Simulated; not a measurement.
# Pd3Ce3Mg3, a composed functional: a self-consistent calculation at fixed positions

Program: an electronic-structure code (development build), plane waves with its own PAW datasets. The cell is a known structure type with other elements put in, then strained and with its atoms displaced. It was generated, and needn't be a real material.

## Input

Lengths are in Å, energies in eV and positions fractional. Keys for the starting density, mixing and convergence are left out.

```yaml
crystal:
  lattice:
    - [7.545667, 0.107547, 0.044322]
    - [-3.679695, 6.391493, -0.078746]
    - [0.024293, -0.035811, 4.082796]
  atoms:
    - { symbol: Pd, position: [0.01585, 0.033708, 0.051551] }
    - { symbol: Ce, position: [0.409795, 0.055987, 0.027038] }
    - { symbol: Ce, position: [0.574214, 0.573343, 0.033969] }
    - { symbol: Ce, position: [0.994607, 0.426741, 0.030555] }
    - { symbol: Mg, position: [0.768033, 0.008084, 0.507714] }
    - { symbol: Mg, position: [0.210758, 0.207598, 0.488681] }
    - { symbol: Mg, position: [0.975562, 0.726316, 0.468173] }
    - { symbol: Pd, position: [0.67771, 0.330068, 0.471342] }
    - { symbol: Pd, position: [0.338778, 0.681407, 0.459217] }
kpoints:
  mp_grid: { grid: [3, 3, 5], shift: [0.5, 0.5, 0.5] }
magnetization:
  spin_polarized: false
scf:
  occupations: { method: fermi_dirac }
  lower_state_search: standard
hamiltonian:
  pseudopotentials: { kind: paw }
  xc: { exchange: r2scan, correlation: pbe }
basis:
  ecutwfc: 500
```

## Result

- Free energy: -46504.2174 eV per cell, -5167.1353 eV per atom (its zero depends on the PAW datasets)
- Energy extrapolated to zero smearing: -46503.9276 eV per cell
- Valence electrons: 120
- k-points at the start of the run: 23
- Spin: not polarised

Electrons near each atom are the smooth valence density's integral over a sphere (radii in Å: Pd 1.40, Ce 1.40, Mg 1.40). The spheres may overlap, only waves up to 11 Å⁻¹ are summed, and the values aren't ionic charges.

| Atom | Electrons |
|---|---|
| Pd 1 | 17.52 |
| Ce 2 | 9.39 |
| Ce 3 | 9.33 |
| Ce 4 | 9.37 |
| Mg 5 | 9.07 |
| Mg 6 | 9.37 |
| Mg 7 | 9.11 |
| Pd 8 | 17.53 |
| Pd 9 | 17.32 |

Long-wave Fourier components of the smooth valence density, as its integral over the cell times exp(-iG·r), in electrons:

| h k l | d, Å | Re | Im |
|---|---|---|---|
| 1 0 0 | 6.593 | 5.66 | 0.27 |
| 0 1 0 | 6.442 | 3.29 | -6.43 |
| 1 -1 0 | 6.429 | 2.65 | -1.76 |
| 0 0 1 | 4.082 | -18.1 | -16.5 |
| 1 1 0 | 3.780 | 24.3 | -4.52 |
| 2 -1 0 | 3.772 | 25.1 | -4.23 |
| 1 -2 0 | 3.687 | 30.6 | 7.99 |
| 1 -1 1 | 3.477 | 14.7 | -1.95 |
| 0 1 -1 | 3.476 | 9.57 | -4.47 |
| 1 0 1 | 3.473 | 8.71 | -5.85 |
| 1 0 -1 | 3.468 | 12.1 | -1.51 |
| 0 1 1 | 3.421 | 11.1 | -4.35 |
| 1 -1 -1 | 3.417 | 16.3 | 0.35 |
| 2 0 0 | 3.296 | 2.95 | 0.21 |

This state isn't known to be the ground state.
